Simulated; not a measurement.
# Ag4S6Ge2, PBE: a self-consistent calculation at fixed positions

Program: an electronic-structure code (development build), plane waves with its own PAW datasets. The cell is disordered. It was generated, and needn't be a real material.

## Input

Lengths are in Å, energies in eV and positions fractional. Keys for the starting density, mixing and convergence are left out.

```yaml
crystal:
  lattice:
    - [5.288418, -1.253431, 0.280252]
    - [0.442835, 7.599143, -0.043202]
    - [1.060127, 0.798602, 7.292951]
  atoms:
    - { symbol: Ag, position: [0.439965, 0.982535, 0.563743] }
    - { symbol: Ag, position: [0.910312, 0.314658, 0.550795] }
    - { symbol: Ag, position: [0.891529, 0.366438, 0.984912] }
    - { symbol: Ag, position: [0.865231, 0.74467, 0.661096] }
    - { symbol: S, position: [0.381791, 0.197682, 0.885725] }
    - { symbol: S, position: [0.637291, 0.738076, 0.31107] }
    - { symbol: S, position: [0.080833, 0.042889, 0.308324] }
    - { symbol: S, position: [0.984415, 0.917221, 0.994356] }
    - { symbol: S, position: [0.42313, 0.474786, 0.613666] }
    - { symbol: S, position: [0.102925, 0.65312, 0.283934] }
    - { symbol: Ge, position: [0.404406, 0.386945, 0.256764] }
    - { symbol: Ge, position: [0.337228, 0.694604, 0.910961] }
kpoints:
  mp_grid: { grid: [4, 3, 3], shift: [0.0, 0.0, 0.0] }
magnetization:
  spin_polarized: false
scf:
  occupations: { method: fermi_dirac }
  lower_state_search: "off"
hamiltonian:
  pseudopotentials: { kind: paw }
  xc: pbe
basis:
  ecutwfc: 420
```

## Result

- Free energy: -44357.6380 eV per cell, -3696.4698 eV per atom (its zero depends on the PAW datasets)
- Energy extrapolated to zero smearing: -44357.5504 eV per cell
- Valence electrons: 140
- k-points at the start of the run: 19
- Spin: not polarised

Electrons near each atom are the smooth valence density's integral over a sphere (radii in Å: Ag 1.40, S 1.32, Ge 1.40). The spheres may overlap, only waves up to 11 Å⁻¹ are summed, and the values aren't ionic charges.

| Atom | Electrons |
|---|---|
| Ag 1 | 17.76 |
| Ag 2 | 17.77 |
| Ag 3 | 17.78 |
| Ag 4 | 17.78 |
| S 5 | 4.93 |
| S 6 | 4.95 |
| S 7 | 4.98 |
| S 8 | 4.93 |
| S 9 | 5.00 |
| S 10 | 4.98 |
| Ge 11 | 12.38 |
| Ge 12 | 12.36 |

Long-wave Fourier components of the smooth valence density, as the integral over the cell of the density times exp(-iG·r), in electrons:

| h k l | d, Å | Re | Im |
|---|---|---|---|
| 0 1 0 | 7.419 | -13.2 | -1.14 |
| 0 0 1 | 7.236 | -14.0 | 15.1 |
| 0 1 1 | 5.596 | -27.7 | 5.82 |
| 1 0 0 | 5.264 | 7.91 | 2.02 |
| 0 1 -1 | 4.846 | -2.31 | -7.25 |
| 1 -1 0 | 4.755 | -15.1 | 0.05 |
| 1 0 1 | 4.697 | -4.54 | -0.99 |
| 1 -1 1 | 4.124 | 1.68 | -10.2 |
| 1 1 0 | 3.944 | -6.57 | -13.9 |
| 1 0 -1 | 3.921 | 16.1 | -13.3 |
| 1 -1 -1 | 3.838 | -4.74 | 20.5 |
| 1 1 1 | 3.830 | 30.4 | -10.2 |
| 0 2 0 | 3.710 | -17.4 | 26.9 |
| 0 0 2 | 3.618 | 19.3 | -12.1 |

This state isn't known to be the ground state.
